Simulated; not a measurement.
# Bi4Te4Br4, r2SCAN: a self-consistent calculation at fixed positions

Program: an electronic-structure code (development build), plane waves with its own PAW datasets. The cell is a known structure type with other elements put in, then strained and with its atoms displaced. It was generated, and needn't be a real material.

## Input

Lengths are in Å, energies in eV and positions fractional. Keys for the starting density, mixing and convergence are left out.

```yaml
crystal:
  lattice:
    - [8.669692, 0.113718, -0.078414]
    - [0.137539, 10.507257, -0.048517]
    - [-0.039207, -0.020057, 4.379874]
  atoms:
    - { symbol: Bi, position: [0.136271, 0.107705, 0.233008] }
    - { symbol: Bi, position: [0.805422, 0.821135, 0.794532] }
    - { symbol: Bi, position: [0.638633, 0.376951, 0.236616] }
    - { symbol: Bi, position: [0.34681, 0.649077, 0.779583] }
    - { symbol: Te, position: [0.76221, 0.056803, 0.238008] }
    - { symbol: Te, position: [0.198864, 0.944968, 0.743378] }
    - { symbol: Te, position: [0.307162, 0.433906, 0.23353] }
    - { symbol: Te, position: [0.666832, 0.56942, 0.734969] }
    - { symbol: Br, position: [0.446938, 0.81872, 0.268096] }
    - { symbol: Br, position: [0.53341, 0.137529, 0.742508] }
    - { symbol: Br, position: [0.003981, 0.664734, 0.285234] }
    - { symbol: Br, position: [0.015036, 0.30526, 0.750334] }
kpoints:
  mp_grid: { grid: [2, 2, 4], shift: [0.0, 0.0, 0.5] }
magnetization:
  spin_polarized: false
scf:
  occupations: { method: gaussian, width: 0.2605 }
  lower_state_search: "off"
hamiltonian:
  pseudopotentials: { kind: paw }
  xc: r2scan
basis:
  ecutwfc: 500
```

## Result

- Free energy: -88797.6680 eV per cell, -7399.8057 eV per atom (its zero depends on the PAW datasets)
- Energy extrapolated to zero smearing: -88797.6518 eV per cell
- Valence electrons: 152
- k-points at the start of the run: 8
- Spin: not polarised

Electrons near each atom are the smooth valence density's integral over a sphere (radii in Å: Bi 1.40, Te 1.40, Br 1.40). The spheres may overlap, only waves up to 11 Å⁻¹ are summed, and the values aren't ionic charges.

| Atom | Electrons |
|---|---|
| Bi 1 | 12.69 |
| Bi 2 | 12.57 |
| Bi 3 | 12.65 |
| Bi 4 | 12.64 |
| Te 5 | 13.94 |
| Te 6 | 14.15 |
| Te 7 | 14.03 |
| Te 8 | 14.16 |
| Br 9 | 6.08 |
| Br 10 | 6.03 |
| Br 11 | 6.02 |
| Br 12 | 6.04 |

Long-wave Fourier components of the smooth valence density, as its integral over the cell times exp(-iG·r), in electrons:

| h k l | d, Å | Re | Im |
|---|---|---|---|
| 0 1 0 | 10.504 | 0.97 | 5.82 |
| 1 0 0 | 8.666 | -9.12 | -0.15 |
| 1 1 0 | 6.772 | 23.3 | -3.64 |
| 1 -1 0 | 6.601 | 23.9 | 1.20 |
| 0 2 0 | 5.252 | 18.5 | -4.78 |
| 1 2 0 | 4.545 | -2.76 | -6.24 |
| 1 -2 0 | 4.441 | -6.45 | -3.01 |
| 0 0 1 | 4.379 | 5.64 | -0.23 |
| 2 0 0 | 4.333 | -34.4 | -12.0 |
| 0 1 -1 | 4.055 | 33.2 | 0.59 |
| 2 1 0 | 4.043 | -27.7 | -12.0 |
| 0 1 1 | 4.029 | -31.7 | -0.22 |
| 2 -1 0 | 3.969 | 13.3 | 0.06 |
| 1 0 -1 | 3.937 | 0.83 | 1.72 |

This state isn't known to be the ground state.
